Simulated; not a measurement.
# Ca2Te8Al4, a composed functional: a self-consistent calculation at fixed positions

Program: an electronic-structure code (development build), plane waves with its own PAW datasets. The cell is a slab in vacuum. It was generated, and needn't be a real material.

## Input

Lengths are in Å, energies in eV and positions fractional. Keys for the starting density, mixing and convergence are left out.

```yaml
crystal:
  lattice:
    - [8.283669, 0.0, 0.0]
    - [-0.002398, -6.527346, 0.0]
    - [0.0, 0.0, 23.99574227]
  atoms:
    - { symbol: Ca, position: [0.744761, 0.992909, 0.41162373] }
    - { symbol: Ca, position: [0.25866, 0.991687, 0.58679293] }
    - { symbol: Te, position: [0.930877, 0.775219, 0.64577049] }
    - { symbol: Te, position: [0.0703, 0.751026, 0.47461358] }
    - { symbol: Te, position: [0.58873, 0.755205, 0.52915739] }
    - { symbol: Te, position: [0.419713, 0.727048, 0.36014732] }
    - { symbol: Te, position: [0.579421, 0.247608, 0.64419175] }
    - { symbol: Te, position: [0.421482, 0.229457, 0.46928229] }
    - { symbol: Te, position: [0.917435, 0.223099, 0.52972813] }
    - { symbol: Te, position: [0.088618, 0.258421, 0.35422951] }
    - { symbol: Al, position: [0.755728, 0.983189, 0.59058821] }
    - { symbol: Al, position: [0.253371, 0.982469, 0.41509157] }
    - { symbol: Al, position: [0.751501, 0.511206, 0.59031139] }
    - { symbol: Al, position: [0.256107, 0.517984, 0.41665519] }
kpoints:
  mp_grid: { grid: [2, 3, 1], shift: [0.0, 0.0, 0.0] }
magnetization:
  spin_polarized: false
scf:
  occupations: { method: fermi_dirac }
  lower_state_search: "off"
hamiltonian:
  pseudopotentials: { kind: paw }
  xc: { exchange: rpbe, correlation: pbe }
efield:
  axis: 3
  dipole_correction: true
basis:
  ecutwfc: 420
```

## Result

- Free energy: -61723.7908 eV per cell, -4408.8422 eV per atom (its zero depends on the PAW datasets)
- Energy extrapolated to zero smearing: -61723.7908 eV per cell
- Valence electrons: 160
- k-points at the start of the run: 4
- Spin: not polarised

Electrons near each atom are the smooth valence density's integral over a sphere (radii in Å: Ca 1.40, Te 1.40, Al 1.40). The spheres may overlap, only waves up to 11 Å⁻¹ are summed, and the values aren't ionic charges.

| Atom | Electrons |
|---|---|
| Ca 1 | 8.23 |
| Ca 2 | 8.24 |
| Te 3 | 14.29 |
| Te 4 | 14.24 |
| Te 5 | 14.28 |
| Te 6 | 14.33 |
| Te 7 | 14.22 |
| Te 8 | 14.26 |
| Te 9 | 14.22 |
| Te 10 | 14.16 |
| Al 11 | 2.45 |
| Al 12 | 2.26 |
| Al 13 | 2.10 |
| Al 14 | 2.31 |

Long-wave Fourier components of the smooth valence density, as the integral over the cell of the density times exp(-iG·r), in electrons:

| h k l | d, Å | Re | Im |
|---|---|---|---|
| 0 0 1 | 23.996 | -128 | 0.66 |
| 0 0 2 | 11.998 | 56.5 | -0.43 |
| 1 0 0 | 8.284 | -0.07 | 0.14 |
| 0 0 3 | 7.999 | 4.90 | -0.42 |
| 1 0 1 | 7.830 | -22.7 | 0.41 |
| 1 0 -1 | 7.830 | 23.5 | -1.33 |
| 1 0 2 | 6.817 | 28.3 | -0.58 |
| 1 0 -2 | 6.817 | -29.7 | 2.97 |
| 0 1 0 | 6.527 | 20.9 | 1.42 |
| 0 1 1 | 6.298 | -19.2 | 2.42 |
| 0 1 -1 | 6.298 | -17.5 | -5.88 |
| 0 0 4 | 5.999 | -21.3 | 0.74 |
| 1 0 3 | 5.754 | -16.2 | 0.51 |
| 1 0 -3 | 5.754 | 15.5 | -4.17 |

This state isn't known to be the ground state.
